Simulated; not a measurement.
# Ga2Si2O6, Hartree-Fock: a self-consistent calculation at fixed positions

Program: an electronic-structure code (development build), plane waves with its own PAW datasets. The cell is a known structure type with other elements put in, at an estimated volume. It was generated, and needn't be a real material.

## Input

Lengths are in Å, energies in eV and positions fractional. Keys for the starting density, mixing and convergence are left out.

```yaml
crystal:
  lattice:
    - [2.406162, 4.167587, 0.0]
    - [-2.406162, 4.167587, 0.0]
    - [0.0, -2.778392, 4.983029]
  atoms:
    - { symbol: Ga, position: [0.0, 0.0, 0.0] }
    - { symbol: Ga, position: [0.5, 0.5, 0.5] }
    - { symbol: Si, position: [0.25, 0.25, 0.75] }
    - { symbol: Si, position: [0.75, 0.75, 0.25] }
    - { symbol: O, position: [0.55172, 0.94828, 0.75] }
    - { symbol: O, position: [0.25, 0.55172, 0.75] }
    - { symbol: O, position: [0.94828, 0.25, 0.75] }
    - { symbol: O, position: [0.44828, 0.05172, 0.25] }
    - { symbol: O, position: [0.75, 0.44828, 0.25] }
    - { symbol: O, position: [0.05172, 0.75, 0.25] }
kpoints:
  mp_grid: { grid: [3, 3, 2], shift: [0, 0, 0] }
magnetization:
  spin_polarized: false
scf:
  occupations: { method: fermi_dirac, width: 0.0408 }
hamiltonian:
  pseudopotentials: { kind: paw }
  xc: hf
basis:
  ecutwfc: 420
```

## Result

The hybrid ran on the mesh above. Its free energy and density were then corrected to a 5×5×4 mesh, by adding the change that a PBE run showed between the two meshes.

- Free energy: -12090.2725 eV per cell, -1209.0273 eV per atom (its zero depends on the PAW datasets)
- Valence electrons: 70
- k-points at the start of the run: 8
- Spin: not polarised

Electrons near each atom are the smooth valence density's integral over a sphere (radii in Å: Ga 1.40, Si 1.40, O 0.95). The spheres may overlap, only waves up to 11 Å⁻¹ are summed, and the values aren't ionic charges.

| Atom | Electrons |
|---|---|
| Ga 1 | 12.22 |
| Ga 2 | 12.22 |
| Si 3 | 8.86 |
| Si 4 | 8.86 |
| O 5 | 6.11 |
| O 6 | 6.12 |
| O 7 | 6.12 |
| O 8 | 6.11 |
| O 9 | 6.12 |
| O 10 | 6.12 |

Long-wave Fourier components of the smooth valence density, as its integral over the cell times exp(-iG·r), in electrons:

| h k l | d, Å | Re | Im |
|---|---|---|---|
| 0 1 -1 | 3.640 | 13.2 | 0.00 |
| 1 1 0 | 3.640 | 13.2 | 0.00 |
| 1 0 -1 | 3.640 | 13.2 | 0.00 |
| 0 1 1 | 2.782 | 22.1 | 0.00 |
| 1 0 1 | 2.782 | 22.1 | 0.00 |
| 1 1 -2 | 2.782 | 22.1 | 0.00 |
| 0 0 2 | 2.491 | -9.10 | 0.00 |
| 1 2 -1 | 2.406 | 5.34 | 0.00 |
| 1 -1 0 | 2.406 | 5.34 | 0.00 |
| 2 1 -1 | 2.406 | 5.34 | 0.00 |
| 1 2 -2 | 2.167 | 17.4 | 0.00 |
| 1 2 0 | 2.167 | -17.4 | 0.00 |
| 2 1 -2 | 2.167 | -17.4 | 0.00 |
| 1 -1 1 | 2.167 | -17.4 | 0.00 |

This state isn't known to be the ground state.
